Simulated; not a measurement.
# ReBa2Ga6Ca, a composed functional: a self-consistent calculation at fixed positions

Program: an electronic-structure code (development build), plane waves with its own PAW datasets. The cell is a known structure type with other elements put in, at an estimated volume. It was generated, and needn't be a real material.

## Input

Lengths are in Å, energies in eV and positions fractional. Keys for the starting density, mixing and convergence are left out.

```yaml
crystal:
  lattice:
    - [0.0, 6.654291, 0.0]
    - [6.654291, 0.0, 0.0]
    - [3.327145, 3.327145, -4.725979]
  atoms:
    - { symbol: Re, position: [0.0, 0.0, 0.0] }
    - { symbol: Ba, position: [0.75, 0.25, 0.5] }
    - { symbol: Ba, position: [0.25, 0.75, 0.5] }
    - { symbol: Ga, position: [0.257, 0.212, 0.0] }
    - { symbol: Ga, position: [0.212, 0.743, 0.0] }
    - { symbol: Ga, position: [0.743, 0.788, 0.0] }
    - { symbol: Ga, position: [0.788, 0.257, 0.0] }
    - { symbol: Ga, position: [0.231, 0.231, 0.538] }
    - { symbol: Ga, position: [0.769, 0.769, 0.462] }
    - { symbol: Ca, position: [0.5, 0.5, 0.0] }
kpoints:
  mp_grid: { grid: [2, 2, 2], shift: [0, 0, 0] }
magnetization:
  spin_polarized: false
scf:
  occupations: { method: fermi_dirac, width: 0.1196 }
hamiltonian:
  pseudopotentials: { kind: paw }
  xc: { preset: r2scan0, exx: 0.142 }
basis:
  ecutwfc: 500
```

## Result

The hybrid ran on the mesh above. Its free energy and density were then corrected to a 4×4×4 mesh, by adding the change that an r2SCAN run showed between the two meshes.

- Free energy: -47361.9871 eV per cell, -4736.1987 eV per atom (its zero depends on the PAW datasets)
- Valence electrons: 123
- k-points at the start of the run: 4
- Spin: not polarised

Electrons near each atom are the smooth valence density's integral over a sphere (radii in Å: Re 1.40, Ba 1.40, Ga 1.40, Ca 1.40). The spheres may overlap, only waves up to 11 Å⁻¹ are summed, and the values aren't ionic charges.

| Atom | Electrons |
|---|---|
| Re 1 | 14.87 |
| Ba 2 | 7.47 |
| Ba 3 | 7.47 |
| Ga 4 | 12.43 |
| Ga 5 | 12.43 |
| Ga 6 | 12.43 |
| Ga 7 | 12.43 |
| Ga 8 | 12.46 |
| Ga 9 | 12.46 |
| Ca 10 | 9.14 |

Long-wave Fourier components of the smooth valence density, as its integral over the cell times exp(-iG·r), in electrons:

| h k l | d, Å | Re | Im |
|---|---|---|---|
| 0 1 0 | 5.441 | 11.3 | 0.00 |
| 1 0 0 | 5.441 | 11.3 | 0.00 |
| 0 1 1 | 5.441 | 11.3 | 0.00 |
| 1 0 1 | 5.441 | 11.3 | 0.00 |
| 0 0 1 | 4.726 | 29.7 | 0.00 |
| 1 1 1 | 4.705 | 28.7 | 0.00 |
| 1 -1 0 | 4.705 | 28.7 | 0.00 |
| 1 -1 -1 | 3.334 | 4.54 | 0.00 |
| 1 1 0 | 3.334 | 4.54 | 0.00 |
| 1 1 2 | 3.334 | 4.54 | 0.00 |
| 1 -1 1 | 3.334 | 4.54 | 0.00 |
| 0 2 1 | 3.327 | 6.60 | 0.00 |
| 2 0 1 | 3.327 | 6.60 | 0.00 |
| 1 0 -1 | 2.848 | -0.27 | 0.00 |

This state isn't known to be the ground state.
